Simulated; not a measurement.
# Ga3Na, a composed functional: a self-consistent calculation at fixed positions

Program: an electronic-structure code (development build), plane waves with its own PAW datasets. The cell is a crystal's, with a point defect. It was generated, and needn't be a real material.

## Input

Lengths are in Å, energies in eV and positions fractional. Keys for the starting density, mixing and convergence are left out.

```yaml
crystal:
  lattice:
    - [0.067978, 4.423905, -0.040239]
    - [4.21455, 0.067978, -0.042422]
    - [2.197786, 2.299555, -5.686047]
  atoms:
    - { symbol: Ga, position: [0.730996, 0.254033, 0.498474] }
    - { symbol: Na, position: [0.968179, 0.974909, 0.016811] }
    - { symbol: Ga, position: [0.400247, 0.416727, 0.224244] }
    - { symbol: Ga, position: [0.60579, 0.60295, 0.784338] }
kpoints:
  mp_grid: { grid: [5, 5, 3], shift: [0.0, 0.5, 0.5] }
magnetization:
  spin_polarized: false
scf:
  occupations: { method: fermi_dirac }
hamiltonian:
  pseudopotentials: { kind: paw }
  xc: { exchange: pbe, correlation: pbe }
basis:
  ecutwfc: 420
```

## Result

- Free energy: -12835.1858 eV per cell, -3208.7964 eV per atom (its zero depends on the PAW datasets)
- Energy extrapolated to zero smearing: -12835.1431 eV per cell
- Valence electrons: 48
- k-points at the start of the run: 38
- Spin: not polarised

Electrons near each atom are the smooth valence density's integral over a sphere (radii in Å: Ga 1.40, Na 1.40). The spheres may overlap, only waves up to 11 Å⁻¹ are summed, and the values aren't ionic charges.

| Atom | Electrons |
|---|---|
| Ga 1 | 11.87 |
| Na 2 | 8.24 |
| Ga 3 | 11.87 |
| Ga 4 | 11.89 |

Long-wave Fourier components of the smooth valence density, as its integral over the cell times exp(-iG·r), in electrons:

| h k l | d, Å | Re | Im |
|---|---|---|---|
| 0 0 1 | 5.643 | 0.73 | -1.08 |
| 1 0 1 | 4.143 | -6.83 | -9.01 |
| 1 0 0 | 4.092 | -10.7 | 12.2 |
| 0 1 1 | 3.972 | -6.92 | 12.0 |
| 0 1 0 | 3.921 | -10.2 | -8.07 |
| 1 1 1 | 3.099 | 15.4 | -1.25 |
| 1 -1 0 | 3.003 | 15.7 | -0.26 |
| 1 0 2 | 2.891 | 14.5 | 7.93 |
| 1 0 -1 | 2.840 | 14.9 | -6.60 |
| 0 1 2 | 2.834 | 16.3 | -10.2 |
| 0 0 2 | 2.822 | -1.00 | -0.34 |
| 0 1 -1 | 2.779 | 13.1 | 9.99 |
| 1 1 2 | 2.748 | 15.5 | 1.81 |
| 1 1 0 | 2.686 | 20.0 | 2.55 |

This state isn't known to be the ground state.
